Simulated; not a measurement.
# F6NaSrCs2, a composed functional: a self-consistent calculation at fixed positions

Program: an electronic-structure code (development build), plane waves with its own PAW datasets. The cell is a known structure type with other elements put in, then strained and with its atoms displaced. It was generated, and needn't be a real material.

## Input

Lengths are in Å, energies in eV and positions fractional. Keys for the starting density, mixing and convergence are left out.

```yaml
crystal:
  lattice:
    - [0.054049, 4.59649, 4.591292]
    - [4.513299, 0.019325, 4.626017]
    - [4.432404, 4.550319, 0.10022]
  atoms:
    - { symbol: F, position: [0.773696, 0.24685, 0.232913] }
    - { symbol: F, position: [0.256923, 0.762425, 0.244585] }
    - { symbol: F, position: [0.246384, 0.745839, 0.763086] }
    - { symbol: F, position: [0.756604, 0.232921, 0.770971] }
    - { symbol: F, position: [0.22748, 0.254909, 0.758987] }
    - { symbol: F, position: [0.759059, 0.746515, 0.238032] }
    - { symbol: Na, position: [0.495817, 0.494466, 0.510144] }
    - { symbol: Sr, position: [0.998509, 0.981757, 0.011774] }
    - { symbol: Cs, position: [0.243345, 0.258693, 0.255656] }
    - { symbol: Cs, position: [0.753034, 0.750759, 0.736051] }
kpoints:
  mp_grid: { grid: [4, 4, 4], shift: [0.5, 0.0, 0.5] }
magnetization:
  spin_polarized: false
scf:
  occupations: { method: fermi_dirac, width: 0.1199 }
  lower_state_search: "off"
hamiltonian:
  pseudopotentials: { kind: paw }
  xc:
    exchange: { pbe: { weight: 1.0, kappa: 0.908, mu: 0.2476 } }
    correlation: pbesol
basis:
  ecutwfc: 420
```

## Result

- Free energy: -21371.4501 eV per cell, -2137.1450 eV per atom (its zero depends on the PAW datasets)
- Energy extrapolated to zero smearing: -21371.2500 eV per cell
- Valence electrons: 79
- k-points at the start of the run: 32
- Spin: not polarised

Electrons near each atom are the smooth valence density's integral over a sphere (radii in Å: F 0.96, Na 1.40, Sr 1.40, Cs 1.40). The spheres may overlap, only waves up to 11 Å⁻¹ are summed, and the values aren't ionic charges.

| Atom | Electrons |
|---|---|
| F 1 | 6.67 |
| F 2 | 6.66 |
| F 3 | 6.68 |
| F 4 | 6.67 |
| F 5 | 6.65 |
| F 6 | 6.68 |
| Na 7 | 8.40 |
| Sr 8 | 8.50 |
| Cs 9 | 6.70 |
| Cs 10 | 6.70 |

Long-wave Fourier components of the smooth valence density, as its integral over the cell times exp(-iG·r), in electrons:

| h k l | d, Å | Re | Im |
|---|---|---|---|
| 1 1 1 | 5.287 | 0.20 | 0.41 |
| 0 1 0 | 5.259 | -0.01 | 0.60 |
| 1 0 0 | 5.203 | 2.27 | -0.15 |
| 0 0 1 | 5.133 | 1.93 | -0.09 |
| 1 0 1 | 4.563 | 16.6 | 0.06 |
| 1 1 0 | 4.557 | 16.4 | 0.14 |
| 0 1 1 | 4.444 | 16.6 | -0.74 |
| 2 1 1 | 3.248 | 7.59 | -0.09 |
| 1 2 1 | 3.230 | 7.25 | -0.24 |
| 0 1 -1 | 3.201 | 7.31 | 0.81 |
| 1 -1 0 | 3.194 | 7.27 | 1.85 |
| 1 1 2 | 3.174 | 7.25 | 1.89 |
| 1 0 -1 | 3.135 | 7.27 | 1.48 |
| 2 2 1 | 2.774 | -5.27 | 0.46 |

This state isn't known to be the ground state.
